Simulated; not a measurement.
# AuSn, r2SCANh: a self-consistent calculation at fixed positions

Program: an electronic-structure code (development build), plane waves with its own PAW datasets. The cell is a known structure type with other elements put in, at an estimated volume. It was generated, and needn't be a real material.

## Input

Lengths are in Å, energies in eV and positions fractional. Keys for the starting density, mixing and convergence are left out.

```yaml
crystal:
  lattice:
    - [3.516348, 0.0, 0.0]
    - [0.0, 3.516348, 0.0]
    - [0.0, 0.0, 3.516348]
  atoms:
    - { symbol: Au, position: [0.0, 0.0, 0.0] }
    - { symbol: Sn, position: [0.5, 0.5, 0.5] }
kpoints:
  mp_grid: { grid: [3, 3, 3], shift: [0, 0, 0] }
magnetization:
  spin_polarized: false
scf:
  occupations: { method: fermi_dirac }
hamiltonian:
  pseudopotentials: { kind: paw }
  xc: r2scanh
basis:
  ecutwfc: 500
```

## Result

The hybrid ran on the mesh above. Its free energy and density were then corrected to a 5×5×5 mesh, by adding the change that an r2SCAN run showed between the two meshes.

- Free energy: -19200.6141 eV per cell, -9600.3071 eV per atom (its zero depends on the PAW datasets)
- Valence electrons: 33
- k-points at the start of the run: 4
- Spin: not polarised

Electrons near each atom are the smooth valence density's integral over a sphere (radii in Å: Au 1.40, Sn 1.40). The spheres may overlap, only waves up to 11 Å⁻¹ are summed, and the values aren't ionic charges.

| Atom | Electrons |
|---|---|
| Au 1 | 17.83 |
| Sn 2 | 12.11 |

Long-wave Fourier components of the smooth valence density, as its integral over the cell times exp(-iG·r), in electrons:

| h k l | d, Å | Re | Im |
|---|---|---|---|
| 0 0 1 | 3.516 | 4.12 | 0.00 |
| 0 1 0 | 3.516 | 4.12 | 0.00 |
| 1 0 0 | 3.516 | 4.12 | 0.00 |
| 0 1 1 | 2.486 | 16.4 | 0.00 |
| 0 1 -1 | 2.486 | 16.4 | 0.00 |
| 1 0 1 | 2.486 | 16.4 | 0.00 |
| 1 0 -1 | 2.486 | 16.4 | 0.00 |
| 1 1 0 | 2.486 | 16.4 | 0.00 |
| 1 -1 0 | 2.486 | 16.4 | 0.00 |
| 1 1 1 | 2.030 | 1.88 | 0.00 |
| 1 1 -1 | 2.030 | 1.88 | 0.00 |
| 1 -1 1 | 2.030 | 1.88 | 0.00 |
| 1 -1 -1 | 2.030 | 1.88 | 0.00 |
| 0 0 2 | 1.758 | 9.86 | 0.00 |

This state isn't known to be the ground state.
